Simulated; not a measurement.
# CrRhF4, r2SCAN: a self-consistent calculation at fixed positions

Program: an electronic-structure code (development build), plane waves with its own PAW datasets. The cell is a crystal's, with a point defect. It was generated, and needn't be a real material.

## Input

Lengths are in Å, energies in eV and positions fractional. Keys for the starting density, mixing and convergence are left out.

```yaml
crystal:
  lattice:
    - [5.470431, 0.027823, -0.054017]
    - [0.025033, 4.75317, -0.003645]
    - [-0.028391, -0.002129, 2.885165]
  atoms:
    - { symbol: Cr, position: [0.017147, 0.032107, 0.024439] }
    - { symbol: Rh, position: [0.481681, 0.536787, 0.509109] }
    - { symbol: F, position: [0.332024, 0.27313, 0.98193] }
    - { symbol: F, position: [0.653176, 0.739386, 0.008675] }
    - { symbol: F, position: [0.839793, 0.22095, 0.478932] }
    - { symbol: F, position: [0.118715, 0.795417, 0.514929] }
kpoints:
  mp_grid: { grid: [4, 4, 6], shift: [0.5, 0.5, 0.0] }
magnetization:
  spin_polarized: false
scf:
  occupations: { method: gaussian, width: 0.031 }
  lower_state_search: "off"
hamiltonian:
  pseudopotentials: { kind: paw }
  xc: r2scan
basis:
  ecutwfc: 500
```

## Result

- Free energy: -13033.8819 eV per cell, -2172.3136 eV per atom (its zero depends on the PAW datasets)
- Energy extrapolated to zero smearing: -13033.8797 eV per cell
- Valence electrons: 59
- k-points at the start of the run: 48
- Spin: not polarised

Electrons near each atom are the smooth valence density's integral over a sphere (radii in Å: Cr 1.40, Rh 1.40, F 0.96). The spheres may overlap, only waves up to 11 Å⁻¹ are summed, and the values aren't ionic charges.

| Atom | Electrons |
|---|---|
| Cr 1 | 13.88 |
| Rh 2 | 16.31 |
| F 3 | 6.75 |
| F 4 | 6.77 |
| F 5 | 6.77 |
| F 6 | 6.79 |

Long-wave Fourier components of the smooth valence density, as its integral over the cell times exp(-iG·r), in electrons:

| h k l | d, Å | Re | Im |
|---|---|---|---|
| 1 0 0 | 5.469 | -1.14 | -2.17 |
| 0 1 0 | 4.753 | -0.58 | 0.74 |
| 1 1 0 | 3.606 | 23.1 | -3.81 |
| 1 -1 0 | 3.569 | 25.0 | 4.66 |
| 0 0 1 | 2.885 | -1.46 | -0.69 |
| 2 0 0 | 2.735 | 11.9 | -0.54 |
| 1 0 -1 | 2.573 | 4.44 | 1.08 |
| 1 0 1 | 2.531 | 7.28 | -2.77 |
| 0 1 -1 | 2.468 | 13.9 | -1.73 |
| 0 1 1 | 2.465 | 12.7 | -5.26 |
| 2 1 0 | 2.381 | 15.8 | -0.96 |
| 0 2 0 | 2.377 | -2.48 | -5.40 |
| 2 -1 0 | 2.360 | -16.2 | -7.75 |
| 1 1 -1 | 2.268 | -14.8 | -1.01 |

This state isn't known to be the ground state.
